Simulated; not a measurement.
# Mn2U2O8, a composed functional: a self-consistent calculation at fixed positions

Program: an electronic-structure code (development build), plane waves with its own PAW datasets. The cell matches entry 1008131 of the Crystallography Open Database, at 1.046 times its volume per atom.

## Input

Lengths are in Å, energies in eV and positions fractional. Keys for the starting density, mixing and convergence are left out.

```yaml
crystal:
  lattice:
    - [-3.374113, 3.545179, 3.426398]
    - [3.374113, -3.545179, 3.426398]
    - [3.374113, 3.545179, -3.426398]
  atoms:
    - { symbol: Mn, position: [0.5, 0.5, 0.0] }
    - { symbol: Mn, position: [0.0, 0.5, 0.5] }
    - { symbol: U, position: [0.27, 0.02, 0.25] }
    - { symbol: U, position: [0.73, 0.98, 0.75] }
    - { symbol: O, position: [0.272, 0.315, 0.543] }
    - { symbol: O, position: [0.272, 0.729, 0.957] }
    - { symbol: O, position: [0.728, 0.271, 0.043] }
    - { symbol: O, position: [0.728, 0.685, 0.457] }
    - { symbol: O, position: [0.181, 0.195, 0.986] }
    - { symbol: O, position: [0.709, 0.195, 0.514] }
    - { symbol: O, position: [0.819, 0.805, 0.014] }
    - { symbol: O, position: [0.291, 0.805, 0.486] }
kpoints:
  mp_grid: { grid: [4, 4, 4], shift: [0.5, 0.5, 0.5] }
magnetization:
  spin_polarized: false
scf:
  occupations: { method: fermi_dirac, width: 0.0102 }
  lower_state_search: standard
hamiltonian:
  pseudopotentials: { kind: paw }
  xc: { exchange: r2scan, correlation: pbesol }
basis:
  ecutwfc: 500
```

## Result

- Free energy: -40612.0522 eV per cell, -3384.3377 eV per atom (its zero depends on the PAW datasets)
- Energy extrapolated to zero smearing: -40612.0477 eV per cell
- Valence electrons: 106
- k-points at the start of the run: 17
- Spin: not polarised

Electrons near each atom are the smooth valence density's integral over a sphere (radii in Å: Mn 1.40, U 1.40, O 0.95). The spheres may overlap, only waves up to 11 Å⁻¹ are summed, and the values aren't ionic charges.

| Atom | Electrons |
|---|---|
| Mn 1 | 14.06 |
| Mn 2 | 14.06 |
| U 3 | 11.30 |
| U 4 | 11.30 |
| O 5 | 5.74 |
| O 6 | 5.74 |
| O 7 | 5.74 |
| O 8 | 5.74 |
| O 9 | 5.73 |
| O 10 | 5.73 |
| O 11 | 5.73 |
| O 12 | 5.73 |

Long-wave Fourier components of the smooth valence density, as the integral over the cell of the density times exp(-iG·r), in electrons:

| h k l | d, Å | Re | Im |
|---|---|---|---|
| 0 1 -1 | 4.928 | 3.51 | 0.00 |
| 1 0 0 | 4.928 | -3.51 | 0.00 |
| 0 1 0 | 4.808 | -5.34 | 0.00 |
| 1 0 -1 | 4.808 | -5.34 | 0.00 |
| 1 -1 1 | 3.545 | 8.77 | 0.00 |
| 1 1 -1 | 3.426 | 38.2 | 0.00 |
| 1 -1 -1 | 3.374 | 37.2 | 0.00 |
| 0 1 -2 | 2.853 | -19.3 | 0.00 |
| 1 0 1 | 2.853 | -19.3 | 0.00 |
| 1 -2 1 | 2.853 | -19.3 | 0.00 |
| 2 -1 0 | 2.853 | -19.3 | 0.00 |
| 0 2 -1 | 2.806 | 0.20 | 0.00 |
| 1 1 0 | 2.806 | -0.20 | 0.00 |
| 1 1 -2 | 2.806 | 0.20 | 0.00 |

This state isn't known to be the ground state. Spin polarisation was switched off, and a magnetic state may lie much lower.
